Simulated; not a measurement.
# Ba2CuHO6, PBE: a self-consistent calculation at fixed positions

Program: an electronic-structure code (development build), plane waves with its own PAW datasets. The cell is a known structure type with other elements put in, at an estimated volume. It was generated, and needn't be a real material.

## Input

Lengths are in Å, energies in eV and positions fractional. Keys for the starting density, mixing and convergence are left out.

```yaml
crystal:
  lattice:
    - [0.0, 5.486646, 0.0]
    - [5.486646, 0.0, 0.0]
    - [2.743323, 2.743323, -4.257963]
  atoms:
    - { symbol: Ba, position: [0.75, 0.25, 0.5] }
    - { symbol: Ba, position: [0.25, 0.75, 0.5] }
    - { symbol: Cu, position: [0.0, 0.0, 0.0] }
    - { symbol: H, position: [0.5, 0.5, 0.0] }
    - { symbol: O, position: [0.238, 0.272, 0.0] }
    - { symbol: O, position: [0.272, 0.762, 0.0] }
    - { symbol: O, position: [0.762, 0.728, 0.0] }
    - { symbol: O, position: [0.728, 0.238, 0.0] }
    - { symbol: O, position: [0.28, 0.28, 0.44] }
    - { symbol: O, position: [0.72, 0.72, 0.56] }
kpoints:
  mp_grid: { grid: [4, 4, 4], shift: [0.0, 0.0, 0.0] }
magnetization:
  spin_polarized: false
scf:
  occupations: { method: fermi_dirac }
  lower_state_search: "off"
hamiltonian:
  pseudopotentials: { kind: paw }
  xc: pbe
basis:
  ecutwfc: 420
```

## Result

- Free energy: -21937.0851 eV per cell, -2193.7085 eV per atom (its zero depends on the PAW datasets)
- Energy extrapolated to zero smearing: -21936.8632 eV per cell
- Valence electrons: 76
- k-points at the start of the run: 14
- Spin: not polarised

Electrons near each atom are the smooth valence density's integral over a sphere (radii in Å: Ba 1.40, Cu 1.40, H 0.66, O 0.95). The spheres may overlap, only waves up to 11 Å⁻¹ are summed, and the values aren't ionic charges.

| Atom | Electrons |
|---|---|
| Ba 1 | 7.42 |
| Ba 2 | 7.42 |
| Cu 3 | 18.84 |
| H 4 | 0.32 |
| O 5 | 5.42 |
| O 6 | 5.42 |
| O 7 | 5.42 |
| O 8 | 5.42 |
| O 9 | 5.40 |
| O 10 | 5.40 |

Long-wave Fourier components of the smooth valence density, as its integral over the cell times exp(-iG·r), in electrons:

| h k l | d, Å | Re | Im |
|---|---|---|---|
| 0 1 0 | 4.612 | 13.2 | 0.00 |
| 0 1 1 | 4.612 | 13.2 | 0.00 |
| 1 0 0 | 4.612 | 13.2 | 0.00 |
| 1 0 1 | 4.612 | 13.2 | 0.00 |
| 0 0 1 | 4.258 | 16.7 | 0.00 |
| 1 1 1 | 3.880 | 16.0 | 0.00 |
| 1 -1 0 | 3.880 | 16.0 | 0.00 |
| 1 1 0 | 2.868 | 12.6 | 0.00 |
| 1 1 2 | 2.868 | 12.6 | 0.00 |
| 1 -1 1 | 2.868 | 12.6 | 0.00 |
| 1 -1 -1 | 2.868 | 12.6 | 0.00 |
| 0 2 1 | 2.743 | 12.0 | 0.00 |
| 2 0 1 | 2.743 | 12.0 | 0.00 |
| 0 1 2 | 2.521 | 16.5 | 0.00 |

This state isn't known to be the ground state.
